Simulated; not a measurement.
# Ag4Sb4S8, LDA: a self-consistent calculation at fixed positions

Program: an electronic-structure code (development build), plane waves with its own PAW datasets. The cell matches entry 9009508 of the Crystallography Open Database, at 0.995 times its volume per atom.

## Input

Lengths are in Å, energies in eV and positions fractional. Keys for the starting density, mixing and convergence are left out.

```yaml
crystal:
  lattice:
    - [6.40174043, 2.19947507, 0.0]
    - [6.40174043, -2.19947507, 0.0]
    - [1.96216539, 0.0, -13.02492596]
  atoms:
    - { symbol: Ag, position: [0.0, 0.0, 0.0] }
    - { symbol: Ag, position: [0.9409, 0.0591, 0.5] }
    - { symbol: Ag, position: [0.47047, 0.53047, 0.75007] }
    - { symbol: Ag, position: [0.46953, 0.52953, 0.24993] }
    - { symbol: Sb, position: [0.18603, 0.32483, 0.6234] }
    - { symbol: Sb, position: [0.67517, 0.81397, 0.3766] }
    - { symbol: Sb, position: [0.74446, 0.74486, 0.87665] }
    - { symbol: Sb, position: [0.25514, 0.25554, 0.12335] }
    - { symbol: S, position: [0.45738, 0.82938, 0.55042] }
    - { symbol: S, position: [0.17062, 0.54262, 0.44958] }
    - { symbol: S, position: [0.47099, 0.24219, 0.94947] }
    - { symbol: S, position: [0.75781, 0.52901, 0.05053] }
    - { symbol: S, position: [0.25548, 0.96788, 0.83235] }
    - { symbol: S, position: [0.03212, 0.74452, 0.16765] }
    - { symbol: S, position: [0.67363, 0.10303, 0.66748] }
    - { symbol: S, position: [0.89697, 0.32637, 0.33252] }
kpoints:
  mp_grid: { grid: [4, 4, 2], shift: [0.0, 0.0, 0.0] }
magnetization:
  spin_polarized: false
scf:
  occupations: { method: cold, width: 0.0131 }
hamiltonian:
  pseudopotentials: { kind: paw }
  xc: lda
basis:
  ecutwfc: 420
```

## Result

- Free energy: -62134.8226 eV per cell, -3883.4264 eV per atom (its zero depends on the PAW datasets)
- Energy extrapolated to zero smearing: -62134.8226 eV per cell
- Valence electrons: 184
- k-points at the start of the run: 14
- Spin: not polarised

Electrons near each atom are the smooth valence density's integral over a sphere (radii in Å: Ag 1.40, Sb 1.40, S 1.32). The spheres may overlap, only waves up to 11 Å⁻¹ are summed, and the values aren't ionic charges.

| Atom | Electrons |
|---|---|
| Ag 1 | 18.03 |
| Ag 2 | 18.03 |
| Ag 3 | 18.07 |
| Ag 4 | 18.07 |
| Sb 5 | 13.06 |
| Sb 6 | 13.06 |
| Sb 7 | 13.05 |
| Sb 8 | 13.05 |
| S 9 | 5.30 |
| S 10 | 5.30 |
| S 11 | 5.30 |
| S 12 | 5.30 |
| S 13 | 5.34 |
| S 14 | 5.34 |
| S 15 | 5.35 |
| S 16 | 5.35 |

Long-wave Fourier components of the smooth valence density, as the integral over the cell of the density times exp(-iG·r), in electrons:

| h k l | d, Å | Re | Im |
|---|---|---|---|
| 0 0 2 | 6.513 | 7.00 | 0.00 |
| 1 1 0 | 6.330 | 15.9 | 0.00 |
| 1 1 1 | 6.059 | 0.18 | 0.00 |
| 1 1 -1 | 5.387 | -0.17 | 0.00 |
| 1 1 2 | 4.920 | 2.39 | 0.00 |
| 0 0 3 | 4.342 | -0.03 | 0.00 |
| 1 1 -2 | 4.235 | -12.3 | 0.00 |
| 0 1 0 | 4.155 | -2.44 | 0.63 |
| 1 0 0 | 4.155 | -2.44 | -0.63 |
| 0 1 1 | 4.016 | 1.36 | 7.21 |
| 1 0 1 | 4.016 | 1.36 | -7.21 |
| 0 1 -1 | 3.904 | -0.32 | -0.60 |
| 1 0 -1 | 3.904 | -0.32 | 0.60 |
| 1 1 3 | 3.859 | -0.27 | 0.00 |

This state isn't known to be the ground state.
